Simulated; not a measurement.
# Ho2H4, a composed functional: a self-consistent calculation at fixed positions

Program: an electronic-structure code (development build), plane waves with its own PAW datasets. The cell is a slab in vacuum. It was generated, and needn't be a real material.

## Input

Lengths are in Å, energies in eV and positions fractional. Keys for the starting density, mixing and convergence are left out.

```yaml
crystal:
  lattice:
    - [3.615401, 0.0, 0.0]
    - [1.740867, 3.269342, 0.0]
    - [0.0, 0.0, 13.357822]
  atoms:
    - { symbol: Ho, position: [0.17945, 0.137287, 0.112173], spin: 4.0 }
    - { symbol: Ho, position: [0.530948, 0.396366, 0.348062], spin: 4.0 }
    - { symbol: H, position: [0.531682, 0.411757, 0.171989], spin: 0.0 }
    - { symbol: H, position: [0.872562, 0.690226, 0.404185], spin: 0.0 }
    - { symbol: H, position: [0.817837, 0.806779, 0.057429], spin: 0.0 }
    - { symbol: H, position: [0.200661, 0.073451, 0.277523], spin: 0.0 }
kpoints:
  mp_grid: { grid: [6, 6, 1], shift: [0.0, 0.0, 0.0] }
magnetization:
  spin_polarized: true
scf:
  occupations: { method: gaussian, width: 0.0106 }
hamiltonian:
  pseudopotentials: { kind: paw }
  xc: { exchange: { pbe: 0.5, b88: 0.5 }, correlation: lda }
basis:
  ecutwfc: 420
```

## Result

- Free energy: -22895.1605 eV per cell, -3815.8601 eV per atom (its zero depends on the PAW datasets)
- Energy extrapolated to zero smearing: -22895.1599 eV per cell
- Valence electrons: 46
- k-points at the start of the run: 20
- Spin: collinear
- Total spin moment of the cell: about 7.3 μB

Electrons near each atom are the smooth valence density's integral over a sphere (radii in Å: Ho 1.40, H 0.66). The spheres may overlap, only waves up to 11 Å⁻¹ are summed, and the values aren't ionic charges. The spin moments are the program's own, from other spheres that don't overlap.

| Atom | Electrons | Spin moment, μB |
|---|---|---|
| Ho 1 | 18.92 | 3.38 |
| Ho 2 | 18.90 | 3.35 |
| H 3 | 0.73 | 0.00 |
| H 4 | 0.71 | 0.00 |
| H 5 | 0.71 | 0.00 |
| H 6 | 0.72 | 0.01 |

Long-wave Fourier components of the smooth valence density, as the integral over the cell of the density times exp(-iG·r), in electrons:

| h k l | d, Å | Re | Im |
|---|---|---|---|
| 0 0 1 | 13.358 | 4.16 | -32.7 |
| 0 0 2 | 6.679 | -3.69 | -1.06 |
| 0 0 3 | 4.453 | 7.60 | -19.7 |
| 0 0 4 | 3.340 | -25.4 | -13.8 |
| 0 1 0 | 3.269 | -2.05 | -18.7 |
| 1 0 0 | 3.191 | -7.35 | -9.17 |
| 0 1 1 | 3.176 | -0.42 | -0.09 |
| 0 1 -1 | 3.176 | 27.5 | -6.43 |
| 1 1 0 | 3.136 | 6.04 | -6.14 |
| 1 0 1 | 3.104 | 5.83 | -3.36 |
| 1 0 -1 | 3.104 | 17.7 | -17.9 |
| 1 1 1 | 3.053 | -14.2 | -18.8 |
| 1 1 -1 | 3.053 | -7.54 | -6.11 |
| 0 1 2 | 2.936 | 1.91 | -15.7 |

This state isn't known to be the ground state. An open f shell has many self-consistent states, and a run often ends in a higher one.
